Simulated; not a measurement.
# Sn2Nb6, a composed functional: a self-consistent calculation at fixed positions

Program: an electronic-structure code (development build), plane waves with its own PAW datasets. The cell is a slab in vacuum. It was generated, and needn't be a real material.

## Input

Lengths are in Å, energies in eV and positions fractional. Keys for the starting density, mixing and convergence are left out.

```yaml
crystal:
  lattice:
    - [5.210848, 0.0, 0.0]
    - [0.029481, -5.202487, 0.0]
    - [0.0, 0.0, 21.33080717]
  atoms:
    - { symbol: Sn, position: [0.017864, 0.016594, 0.4154167] }
    - { symbol: Sn, position: [0.474919, 0.49958, 0.53651747] }
    - { symbol: Nb, position: [0.237231, 0.498435, 0.41277813] }
    - { symbol: Nb, position: [0.445134, 0.018082, 0.60151531] }
    - { symbol: Nb, position: [0.752679, 0.502538, 0.39848469] }
    - { symbol: Nb, position: [0.501294, 0.007686, 0.47165228] }
    - { symbol: Nb, position: [0.979393, 0.740486, 0.53679805] }
    - { symbol: Nb, position: [0.987239, 0.246673, 0.53576256] }
kpoints:
  mp_grid: { grid: [4, 4, 1], shift: [0.5, 0.5, 0.0] }
magnetization:
  spin_polarized: false
scf:
  occupations: { method: fermi_dirac, width: 0.0437 }
  lower_state_search: "off"
hamiltonian:
  pseudopotentials: { kind: paw }
  xc:
    exchange: { pbe: { weight: 1.0, kappa: 0.798, mu: 0.1347 } }
    correlation: lyp
efield:
  axis: 3
  dipole_correction: true
basis:
  ecutwfc: 420
```

## Result

- Free energy: -38848.1514 eV per cell, -4856.0189 eV per atom (its zero depends on the PAW datasets)
- Energy extrapolated to zero smearing: -38848.1117 eV per cell
- Valence electrons: 106
- k-points at the start of the run: 8
- Spin: not polarised

Electrons near each atom are the smooth valence density's integral over a sphere (radii in Å: Sn 1.40, Nb 1.40). The spheres may overlap, only waves up to 11 Å⁻¹ are summed, and the values aren't ionic charges.

| Atom | Electrons |
|---|---|
| Sn 1 | 12.57 |
| Sn 2 | 12.56 |
| Nb 3 | 11.46 |
| Nb 4 | 11.17 |
| Nb 5 | 11.35 |
| Nb 6 | 11.29 |
| Nb 7 | 11.43 |
| Nb 8 | 11.48 |

Long-wave Fourier components of the smooth valence density, as its integral over the cell times exp(-iG·r), in electrons:

| h k l | d, Å | Re | Im |
|---|---|---|---|
| 0 0 1 | 21.331 | -94.4 | -7.02 |
| 0 0 2 | 10.665 | 64.7 | 10.1 |
| 0 0 3 | 7.110 | -28.6 | -7.32 |
| 0 0 4 | 5.333 | -1.54 | -0.53 |
| 1 0 0 | 5.211 | 1.83 | -4.37 |
| 0 1 0 | 5.202 | -0.45 | -2.86 |
| 1 0 1 | 5.062 | 0.19 | -3.96 |
| 1 0 -1 | 5.062 | -3.76 | 11.9 |
| 0 1 1 | 5.054 | 0.35 | 9.35 |
| 0 1 -1 | 5.054 | 0.41 | -4.44 |
| 1 0 2 | 4.682 | -1.06 | 9.01 |
| 1 0 -2 | 4.682 | 4.04 | -14.6 |
| 0 1 2 | 4.676 | -0.04 | -10.5 |
| 0 1 -2 | 4.676 | -0.35 | 7.69 |

This state isn't known to be the ground state.
